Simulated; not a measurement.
# Rh2Si2Er2, PBE: a self-consistent calculation at fixed positions

Program: an electronic-structure code (development build), plane waves with its own PAW datasets. The cell is a known structure type with other elements put in, at an estimated volume. It was generated, and needn't be a real material.

## Input

Lengths are in Å, energies in eV and positions fractional. Keys for the starting density, mixing and convergence are left out.

```yaml
crystal:
  lattice:
    - [4.079832, 0.0, 0.0]
    - [0.0, 4.079832, 0.0]
    - [0.0, 0.0, 6.438958]
  atoms:
    - { symbol: Rh, position: [0.75, 0.25, 0.0] }
    - { symbol: Rh, position: [0.25, 0.75, 0.0] }
    - { symbol: Si, position: [0.25, 0.25, 0.175] }
    - { symbol: Si, position: [0.75, 0.75, 0.825] }
    - { symbol: Er, position: [0.25, 0.25, 0.679] }
    - { symbol: Er, position: [0.75, 0.75, 0.321] }
kpoints:
  mp_grid: { grid: [5, 5, 3], shift: [0.0, 0.0, 0.0] }
magnetization:
  spin_polarized: false
scf:
  occupations: { method: fermi_dirac }
  lower_state_search: "off"
hamiltonian:
  pseudopotentials: { kind: paw }
  xc: pbe
basis:
  ecutwfc: 420
```

## Result

- Free energy: -38254.1808 eV per cell, -6375.6968 eV per atom (its zero depends on the PAW datasets)
- Energy extrapolated to zero smearing: -38253.5961 eV per cell
- Valence electrons: 86
- k-points at the start of the run: 12
- Spin: not polarised

Electrons near each atom are the smooth valence density's integral over a sphere (radii in Å: Rh 1.40, Si 1.40, Er 1.40). The spheres may overlap, only waves up to 11 Å⁻¹ are summed, and the values aren't ionic charges.

| Atom | Electrons |
|---|---|
| Rh 1 | 16.84 |
| Rh 2 | 16.84 |
| Si 3 | 4.05 |
| Si 4 | 4.05 |
| Er 5 | 20.11 |
| Er 6 | 20.11 |

Long-wave Fourier components of the smooth valence density, as the integral over the cell of the density times exp(-iG·r), in electrons:

| h k l | d, Å | Re | Im |
|---|---|---|---|
| 0 0 1 | 6.439 | 16.3 | 0.00 |
| 0 1 1 | 3.446 | 25.8 | 0.00 |
| 0 1 -1 | 3.446 | -25.8 | 0.00 |
| 1 0 1 | 3.446 | 25.8 | 0.00 |
| 1 0 -1 | 3.446 | -25.8 | 0.00 |
| 0 0 2 | 3.220 | 1.70 | 0.00 |
| 1 1 0 | 2.885 | -9.55 | 0.00 |
| 1 -1 0 | 2.885 | 9.55 | 0.00 |
| 1 1 1 | 2.633 | 29.8 | 0.00 |
| 1 1 -1 | 2.633 | 29.8 | 0.00 |
| 1 -1 1 | 2.633 | -29.8 | 0.00 |
| 1 -1 -1 | 2.633 | -29.8 | 0.00 |
| 0 1 2 | 2.527 | -20.9 | 0.00 |
| 0 1 -2 | 2.527 | 20.9 | 0.00 |

This state isn't known to be the ground state. Spin polarisation was switched off, and a magnetic state may lie much lower.
